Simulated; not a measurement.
# Cd4Te6Ta2I, a composed functional: a self-consistent calculation at fixed positions

Program: an electronic-structure code (development build), plane waves with its own PAW datasets. The cell is a crystal's, with a point defect. It was generated, and needn't be a real material.

## Input

Lengths are in Å, energies in eV and positions fractional. Keys for the starting density, mixing and convergence are left out.

```yaml
crystal:
  lattice:
    - [0.001581, 4.524037, 1.8e-05]
    - [11.219631, -2.258081, -0.010957]
    - [1.007544, 0.00032, -7.986826]
  atoms:
    - { symbol: Cd, position: [0.982657, 0.91119, 0.142879] }
    - { symbol: Cd, position: [0.034205, 0.104339, 0.837691] }
    - { symbol: Te, position: [0.361148, 0.824625, 0.394673] }
    - { symbol: Te, position: [0.584444, 0.165735, 0.647541] }
    - { symbol: Te, position: [0.270427, 0.501088, 0.78941] }
    - { symbol: Te, position: [0.724986, 0.515818, 0.229752] }
    - { symbol: Cd, position: [0.316969, 0.592216, 0.419714] }
    - { symbol: Cd, position: [0.724596, 0.435849, 0.566945] }
    - { symbol: Te, position: [0.940862, 0.833018, 0.819874] }
    - { symbol: Te, position: [0.077814, 0.164945, 0.169582] }
    - { symbol: Ta, position: [0.371259, 0.727239, 0.056066] }
    - { symbol: Ta, position: [0.641319, 0.274108, 0.930923] }
    - { symbol: I, position: [0.405051, 0.944045, 0.632971] }
kpoints:
  mp_grid: { grid: [4, 2, 3], shift: [0.0, 0.5, 0.5] }
magnetization:
  spin_polarized: false
scf:
  occupations: { method: fermi_dirac }
  lower_state_search: "off"
hamiltonian:
  pseudopotentials: { kind: paw }
  xc:
    exchange: { pbe: { weight: 1.0, kappa: 0.935, mu: 0.16 } }
    correlation: lda
total_charge: 1
basis:
  ecutwfc: 420
```

## Result

- Free energy: -102353.3166 eV per cell, -7873.3320 eV per atom (its zero depends on the PAW datasets)
- Energy extrapolated to zero smearing: -102353.1170 eV per cell
- Valence electrons: 218
- k-points at the start of the run: 12
- Spin: not polarised

Electrons near each atom are the smooth valence density's integral over a sphere (radii in Å: Cd 1.40, Te 1.40, Ta 1.40, I 1.40). The spheres may overlap, only waves up to 11 Å⁻¹ are summed, and the values aren't ionic charges.

| Atom | Electrons |
|---|---|
| Cd 1 | 18.73 |
| Cd 2 | 18.84 |
| Te 3 | 14.33 |
| Te 4 | 14.33 |
| Te 5 | 14.01 |
| Te 6 | 14.09 |
| Cd 7 | 18.84 |
| Cd 8 | 18.74 |
| Te 9 | 14.20 |
| Te 10 | 14.06 |
| Ta 11 | 10.77 |
| Ta 12 | 10.83 |
| I 13 | 15.51 |

Long-wave Fourier components of the smooth valence density, as its integral over the cell times exp(-iG·r), in electrons:

| h k l | d, Å | Re | Im |
|---|---|---|---|
| 0 1 0 | 11.131 | 8.92 | 9.23 |
| 0 0 1 | 7.986 | -2.57 | 15.1 |
| 0 1 1 | 6.915 | 51.9 | 4.90 |
| 0 1 -1 | 6.133 | -0.85 | -20.8 |
| 0 2 0 | 5.565 | 21.2 | 0.93 |
| 0 2 1 | 4.863 | -27.2 | 0.54 |
| 1 0 0 | 4.434 | 0.37 | -11.8 |
| 1 -1 0 | 4.433 | 0.56 | -6.75 |
| 0 2 -1 | 4.318 | -21.7 | -10.0 |
| 0 0 2 | 3.993 | -16.5 | -9.10 |
| 0 1 2 | 3.919 | -28.2 | -10.9 |
| 1 0 1 | 3.918 | 37.4 | -3.22 |
| 1 -1 -1 | 3.918 | 38.1 | 16.5 |
| 1 1 0 | 3.864 | 59.0 | -16.7 |

This state isn't known to be the ground state.
